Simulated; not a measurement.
# Li2Cu4O8, revPBE: a self-consistent calculation at fixed positions

Program: an electronic-structure code (development build), plane waves with its own PAW datasets. The cell is a known structure type with other elements put in, at an estimated volume. It was generated, and needn't be a real material.

## Input

Lengths are in Å, energies in eV and positions fractional. Keys for the starting density, mixing and convergence are left out.

```yaml
crystal:
  lattice:
    - [0.0, 4.04937051, 4.04937051]
    - [4.04937051, 0.0, 4.04937051]
    - [4.04937051, 4.04937051, 0.0]
  atoms:
    - { symbol: Li, position: [0.125, 0.125, 0.125] }
    - { symbol: Li, position: [0.875, 0.875, 0.875] }
    - { symbol: Cu, position: [0.5, 0.5, 0.5] }
    - { symbol: Cu, position: [0.0, 0.5, 0.5] }
    - { symbol: Cu, position: [0.5, 0.5, 0.0] }
    - { symbol: Cu, position: [0.5, 0.0, 0.5] }
    - { symbol: O, position: [0.2644, 0.2644, 0.2644] }
    - { symbol: O, position: [0.2932, 0.7356, 0.7356] }
    - { symbol: O, position: [0.2644, 0.2644, 0.7068] }
    - { symbol: O, position: [0.7356, 0.2932, 0.7356] }
    - { symbol: O, position: [0.7068, 0.2644, 0.2644] }
    - { symbol: O, position: [0.7356, 0.7356, 0.7356] }
    - { symbol: O, position: [0.2644, 0.7068, 0.2644] }
    - { symbol: O, position: [0.7356, 0.7356, 0.2932] }
kpoints:
  mp_grid: { grid: [4, 4, 4], shift: [0.0, 0.0, 0.0] }
magnetization:
  spin_polarized: false
scf:
  occupations: { method: fermi_dirac }
  lower_state_search: "off"
hamiltonian:
  pseudopotentials: { kind: paw }
  xc: revpbe
basis:
  ecutwfc: 420
```

## Result

- Free energy: -31464.3763 eV per cell, -2247.4555 eV per atom (its zero depends on the PAW datasets)
- Energy extrapolated to zero smearing: -31464.1150 eV per cell
- Valence electrons: 130
- k-points at the start of the run: 8
- Spin: not polarised

Electrons near each atom are the smooth valence density's integral over a sphere (radii in Å: Li 1.40, Cu 1.40, O 0.95). The spheres may overlap, only waves up to 11 Å⁻¹ are summed, and the values aren't ionic charges.

| Atom | Electrons |
|---|---|
| Li 1 | 3.56 |
| Li 2 | 3.56 |
| Cu 3 | 19.80 |
| Cu 4 | 19.80 |
| Cu 5 | 19.80 |
| Cu 6 | 19.80 |
| O 7 | 5.65 |
| O 8 | 5.65 |
| O 9 | 5.65 |
| O 10 | 5.65 |
| O 11 | 5.65 |
| O 12 | 5.65 |
| O 13 | 5.65 |
| O 14 | 5.65 |

Long-wave Fourier components of the smooth valence density, as its integral over the cell times exp(-iG·r), in electrons:

| h k l | d, Å | Re | Im |
|---|---|---|---|
| 0 0 1 | 4.676 | -35.7 | 0.00 |
| 0 1 0 | 4.676 | -35.7 | 0.00 |
| 1 0 0 | 4.676 | -35.7 | 0.00 |
| 1 1 1 | 4.676 | 35.7 | 0.00 |
| 0 1 -1 | 2.863 | 4.85 | 0.00 |
| 1 0 -1 | 2.863 | 4.85 | 0.00 |
| 1 1 2 | 2.863 | -4.85 | 0.00 |
| 1 2 1 | 2.863 | -4.85 | 0.00 |
| 1 -1 0 | 2.863 | 4.85 | 0.00 |
| 2 1 1 | 2.863 | -4.85 | 0.00 |
| 1 1 -1 | 2.442 | 26.9 | 0.00 |
| 1 2 0 | 2.442 | -26.9 | 0.00 |
| 2 1 0 | 2.442 | -26.9 | 0.00 |
| 2 2 1 | 2.442 | -26.9 | 0.00 |

This state isn't known to be the ground state.
